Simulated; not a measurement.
# PrPd5, a composed functional: a self-consistent calculation at fixed positions

Program: an electronic-structure code (development build), plane waves with its own PAW datasets. The cell is a known structure type with other elements put in, then strained and with its atoms displaced. It was generated, and needn't be a real material.

## Input

Lengths are in Å, energies in eV and positions fractional. Keys for the starting density, mixing and convergence are left out.

```yaml
crystal:
  lattice:
    - [2.832082, 4.853441, -0.001202]
    - [-2.574434, 4.704687, -0.098345]
    - [0.081173, -0.048025, 4.333337]
  atoms:
    - { symbol: Pr, position: [0.033341, 0.959949, 0.08245] }
    - { symbol: Pd, position: [0.496647, 0.549056, 0.473167] }
    - { symbol: Pd, position: [0.477547, 0.078614, 0.471792] }
    - { symbol: Pd, position: [0.022551, 0.504265, 0.429725] }
    - { symbol: Pd, position: [0.365766, 0.367289, 0.999683] }
    - { symbol: Pd, position: [0.656779, 0.679768, 0.966937] }
kpoints:
  mp_grid: { grid: [4, 4, 4], shift: [0.0, 0.0, 0.0] }
magnetization:
  spin_polarized: false
scf:
  occupations: { method: tetrahedron }
  lower_state_search: standard
hamiltonian:
  pseudopotentials: { kind: paw }
  xc: { exchange: r2scan, correlation: pbesol }
basis:
  ecutwfc: 500
```

## Result

- Free energy: -41929.3709 eV per cell, -6988.2285 eV per atom (its zero depends on the PAW datasets)
- Valence electrons: 103
- k-points at the start of the run: 36
- Spin: not polarised

Electrons near each atom are the smooth valence density's integral over a sphere (radii in Å: Pr 1.40, Pd 1.40). The spheres may overlap, only waves up to 11 Å⁻¹ are summed, and the values aren't ionic charges.

| Atom | Electrons |
|---|---|
| Pr 1 | 10.37 |
| Pd 2 | 17.53 |
| Pd 3 | 17.54 |
| Pd 4 | 17.50 |
| Pd 5 | 17.60 |
| Pd 6 | 17.39 |

Long-wave Fourier components of the smooth valence density, as its integral over the cell times exp(-iG·r), in electrons:

| h k l | d, Å | Re | Im |
|---|---|---|---|
| 1 0 0 | 4.813 | -24.8 | -5.13 |
| 1 1 0 | 4.773 | -15.1 | 5.93 |
| 0 1 0 | 4.591 | -23.9 | 2.54 |
| 0 0 1 | 4.330 | -5.74 | -12.3 |
| 1 0 1 | 3.255 | -0.36 | -2.17 |
| 1 1 -1 | 3.244 | 5.19 | -1.35 |
| 0 1 -1 | 3.220 | 5.48 | 3.63 |
| 1 0 -1 | 3.185 | 7.20 | 8.61 |
| 1 1 1 | 3.171 | 11.6 | 0.42 |
| 0 1 1 | 3.085 | 1.72 | 6.02 |
| 2 1 0 | 2.809 | 14.5 | -2.82 |
| 1 -1 0 | 2.699 | 16.1 | -2.11 |
| 1 2 0 | 2.677 | 18.0 | 5.88 |
| 2 0 0 | 2.407 | 26.2 | -0.50 |

This state isn't known to be the ground state.
